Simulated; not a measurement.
# MoP2O6, PBEsol: a self-consistent calculation at fixed positions

Program: an electronic-structure code (development build), plane waves with its own PAW datasets. The cell is a known structure type with other elements put in, at an estimated volume. It was generated, and needn't be a real material.

## Input

Lengths are in Å, energies in eV and positions fractional. Keys for the starting density, mixing and convergence are left out.

```yaml
crystal:
  lattice:
    - [4.927827, 0.0, 0.0]
    - [-2.463909, 4.267621, 0.0]
    - [0.0, 0.0, 4.413199]
  atoms:
    - { symbol: Mo, position: [0.0, 0.0, 0.0] }
    - { symbol: P, position: [0.33333, 0.66667, 0.5] }
    - { symbol: P, position: [0.66667, 0.33333, 0.5] }
    - { symbol: O, position: [0.3565, 0.0, 0.2677] }
    - { symbol: O, position: [0.0, 0.3565, 0.2677] }
    - { symbol: O, position: [0.6435, 0.6435, 0.2677] }
    - { symbol: O, position: [0.0, 0.6435, 0.7323] }
    - { symbol: O, position: [0.6435, 0.0, 0.7323] }
    - { symbol: O, position: [0.3565, 0.3565, 0.7323] }
kpoints:
  mp_grid: { grid: [4, 4, 4], shift: [0.0, 0.0, 0.5] }
magnetization:
  spin_polarized: false
scf:
  occupations: { method: fermi_dirac }
  lower_state_search: "off"
hamiltonian:
  pseudopotentials: { kind: paw }
  xc: pbesol
basis:
  ecutwfc: 420
```

## Result

- Free energy: -9740.0122 eV per cell, -1082.2236 eV per atom (its zero depends on the PAW datasets)
- Energy extrapolated to zero smearing: -9739.9287 eV per cell
- Valence electrons: 60
- k-points at the start of the run: 10
- Spin: not polarised

Electrons near each atom are the smooth valence density's integral over a sphere (radii in Å: Mo 1.40, P 1.39, O 0.95). The spheres may overlap, only waves up to 11 Å⁻¹ are summed, and the values aren't ionic charges.

| Atom | Electrons |
|---|---|
| Mo 1 | 12.66 |
| P 2 | 5.87 |
| P 3 | 5.87 |
| O 4 | 5.69 |
| O 5 | 5.69 |
| O 6 | 5.69 |
| O 7 | 5.69 |
| O 8 | 5.69 |
| O 9 | 5.69 |

Long-wave Fourier components of the smooth valence density, as its integral over the cell times exp(-iG·r), in electrons:

| h k l | d, Å | Re | Im |
|---|---|---|---|
| 0 0 1 | 4.413 | 1.21 | 0.00 |
| 0 1 0 | 4.268 | 4.83 | 0.00 |
| 1 0 0 | 4.268 | 4.83 | 0.00 |
| 1 -1 0 | 4.268 | 4.83 | 0.00 |
| 0 1 1 | 3.068 | 9.57 | 0.00 |
| 0 1 -1 | 3.068 | 9.57 | 0.00 |
| 1 0 1 | 3.068 | 9.57 | 0.00 |
| 1 0 -1 | 3.068 | 9.57 | 0.00 |
| 1 -1 1 | 3.068 | 9.57 | 0.00 |
| 1 -1 -1 | 3.068 | 9.57 | 0.00 |
| 1 1 0 | 2.464 | -3.39 | 0.00 |
| 1 -2 0 | 2.464 | -3.39 | 0.00 |
| 2 -1 0 | 2.464 | -3.39 | 0.00 |
| 0 0 2 | 2.207 | -13.1 | 0.00 |

This state isn't known to be the ground state.
